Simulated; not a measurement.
# Sc2O2Cl2, a composed functional: a self-consistent calculation at fixed positions

Program: an electronic-structure code (development build), plane waves with its own PAW datasets. The cell is a known structure type with other elements put in, at an estimated volume. It was generated, and needn't be a real material.

## Input

Lengths are in Å, energies in eV and positions fractional. Keys for the starting density, mixing and convergence are left out.

```yaml
crystal:
  lattice:
    - [3.807366, 0.0, 0.0]
    - [0.0, 3.807366, 0.0]
    - [0.0, 0.0, 6.426245]
  atoms:
    - { symbol: Sc, position: [0.0, 0.5, 0.17] }
    - { symbol: Sc, position: [0.5, 0.0, 0.83] }
    - { symbol: O, position: [0.0, 0.0, 0.0] }
    - { symbol: O, position: [0.5, 0.5, 0.0] }
    - { symbol: Cl, position: [0.0, 0.5, 0.63] }
    - { symbol: Cl, position: [0.5, 0.0, 0.37] }
kpoints:
  mp_grid: { grid: [3, 3, 2], shift: [0, 0, 0] }
magnetization:
  spin_polarized: false
scf:
  occupations: { method: cold, width: 0.0708 }
hamiltonian:
  pseudopotentials: { kind: paw }
  xc:
    exchange: pbe
    correlation: pbe
    exx: { coeff: 0.409, omega: 0.156 }
basis:
  ecutwfc: 420
```

## Result

The hybrid ran on the mesh above. Its free energy and density were then corrected to a 5×5×3 mesh, by adding the change that a PBE run showed between the two meshes.

- Free energy: -7580.3797 eV per cell, -1263.3966 eV per atom (its zero depends on the PAW datasets)
- Valence electrons: 48
- k-points at the start of the run: 6
- Spin: not polarised

Electrons near each atom are the smooth valence density's integral over a sphere (radii in Å: Sc 1.40, O 0.95, Cl 1.28). The spheres may overlap, only waves up to 11 Å⁻¹ are summed, and the values aren't ionic charges.

| Atom | Electrons |
|---|---|
| Sc 1 | 9.35 |
| Sc 2 | 9.35 |
| O 3 | 5.76 |
| O 4 | 5.76 |
| Cl 5 | 6.29 |
| Cl 6 | 6.29 |

Long-wave Fourier components of the smooth valence density, as its integral over the cell times exp(-iG·r), in electrons:

| h k l | d, Å | Re | Im |
|---|---|---|---|
| 0 0 1 | 6.426 | 12.2 | 0.00 |
| 0 1 1 | 3.276 | 0.00 | 5.67 |
| 0 1 -1 | 3.276 | 0.00 | -5.67 |
| 1 0 1 | 3.276 | 0.00 | -5.67 |
| 1 0 -1 | 3.276 | 0.00 | 5.67 |
| 0 0 2 | 3.213 | 2.31 | 0.00 |
| 1 1 0 | 2.692 | -8.61 | 0.00 |
| 1 -1 0 | 2.692 | -8.61 | 0.00 |
| 1 1 1 | 2.483 | 6.41 | 0.00 |
| 1 1 -1 | 2.483 | 6.41 | 0.00 |
| 1 -1 1 | 2.483 | 6.41 | 0.00 |
| 1 -1 -1 | 2.483 | 6.41 | 0.00 |
| 0 1 2 | 2.456 | 0.00 | 13.7 |
| 0 1 -2 | 2.456 | 0.00 | -13.7 |

This state isn't known to be the ground state.
